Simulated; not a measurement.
# Cr4Sn8, PBE +U: a self-consistent calculation at fixed positions

Program: an electronic-structure code (development build), plane waves with its own PAW datasets. The cell matches entry 1528217 of the Crystallography Open Database, at 1.018 times its volume per atom.

## Input

Lengths are in Å, energies in eV and positions fractional. Keys for the starting density, mixing and convergence are left out.

```yaml
crystal:
  lattice:
    - [0.0, 5.449005, 0.0]
    - [0.0, -2.724503, 9.252345]
    - [4.747887, 2.724503, 0.0]
  atoms:
    - { symbol: Cr, position: [0.87296, 0.74592, 0.0] }
    - { symbol: Cr, position: [0.12704, 0.25408, 0.0] }
    - { symbol: Cr, position: [0.37704, 0.75408, 0.5] }
    - { symbol: Cr, position: [0.12296, 0.24592, 0.5] }
    - { symbol: Sn, position: [0.58141, 0.16282, 0.0] }
    - { symbol: Sn, position: [0.41859, 0.83718, 0.0] }
    - { symbol: Sn, position: [0.66859, 0.33718, 0.5] }
    - { symbol: Sn, position: [0.83141, 0.66282, 0.5] }
    - { symbol: Sn, position: [0.83537, 0.0, 0.32926] }
    - { symbol: Sn, position: [0.16463, 0.0, 0.67074] }
    - { symbol: Sn, position: [0.41463, 0.5, 0.17074] }
    - { symbol: Sn, position: [0.08537, 0.5, 0.82926] }
kpoints:
  mp_grid: { grid: [4, 2, 4], shift: [0.0, 0.0, 0.0] }
magnetization:
  spin_polarized: false
scf:
  occupations: { method: fermi_dirac }
  lower_state_search: "off"
hamiltonian:
  pseudopotentials: { kind: paw }
  xc: pbe
  hubbard:
    projectors: all-electron-ortho-atomic
    sites: [{ species: Cr, l: d, u_eff: 2.43 }]
basis:
  ecutwfc: 420
```

## Result

- Free energy: -61691.6302 eV per cell, -5140.9692 eV per atom (its zero depends on the PAW datasets)
- Energy extrapolated to zero smearing: -61691.4995 eV per cell
- Valence electrons: 168
- k-points at the start of the run: 14
- Spin: not polarised

Electrons near each atom are the smooth valence density's integral over a sphere (radii in Å: Cr 1.40, Sn 1.40). The spheres may overlap, only waves up to 11 Å⁻¹ are summed, and the values aren't ionic charges.

| Atom | Electrons |
|---|---|
| Cr 1 | 13.39 |
| Cr 2 | 13.39 |
| Cr 3 | 13.39 |
| Cr 4 | 13.39 |
| Sn 5 | 12.29 |
| Sn 6 | 12.29 |
| Sn 7 | 12.29 |
| Sn 8 | 12.29 |
| Sn 9 | 12.30 |
| Sn 10 | 12.30 |
| Sn 11 | 12.30 |
| Sn 12 | 12.30 |

Eigenvalues of the Hubbard occupation matrices (for one spin):

- Cr 1 3d: 0.36 0.37 0.54 0.73 0.73
- Cr 2 3d: 0.36 0.37 0.54 0.73 0.73
- Cr 3 3d: 0.36 0.37 0.54 0.73 0.73
- Cr 4 3d: 0.36 0.37 0.54 0.73 0.73

Long-wave Fourier components of the smooth valence density, as its integral over the cell times exp(-iG·r), in electrons:

| h k l | d, Å | Re | Im |
|---|---|---|---|
| 0 2 0 | 4.626 | -23.2 | 0.00 |
| 1 0 0 | 4.579 | 8.45 | -8.45 |
| 1 0 1 | 4.579 | 8.45 | 8.45 |
| 1 -1 0 | 4.579 | 8.45 | 8.45 |
| 1 -1 1 | 4.579 | 8.45 | -8.45 |
| 0 1 1 | 4.224 | 0.70 | 0.00 |
| 0 1 -1 | 4.224 | 0.70 | 0.00 |
| 1 1 0 | 3.752 | -6.62 | -6.62 |
| 1 -2 0 | 3.752 | -6.62 | 6.62 |
| 1 -2 1 | 3.752 | -6.62 | -6.62 |
| 1 1 1 | 3.752 | -6.62 | 6.62 |
| 1 2 0 | 2.914 | 9.22 | -9.22 |
| 1 -3 0 | 2.914 | 9.23 | 9.23 |
| 1 2 1 | 2.914 | 9.22 | 9.22 |

This state isn't known to be the ground state.
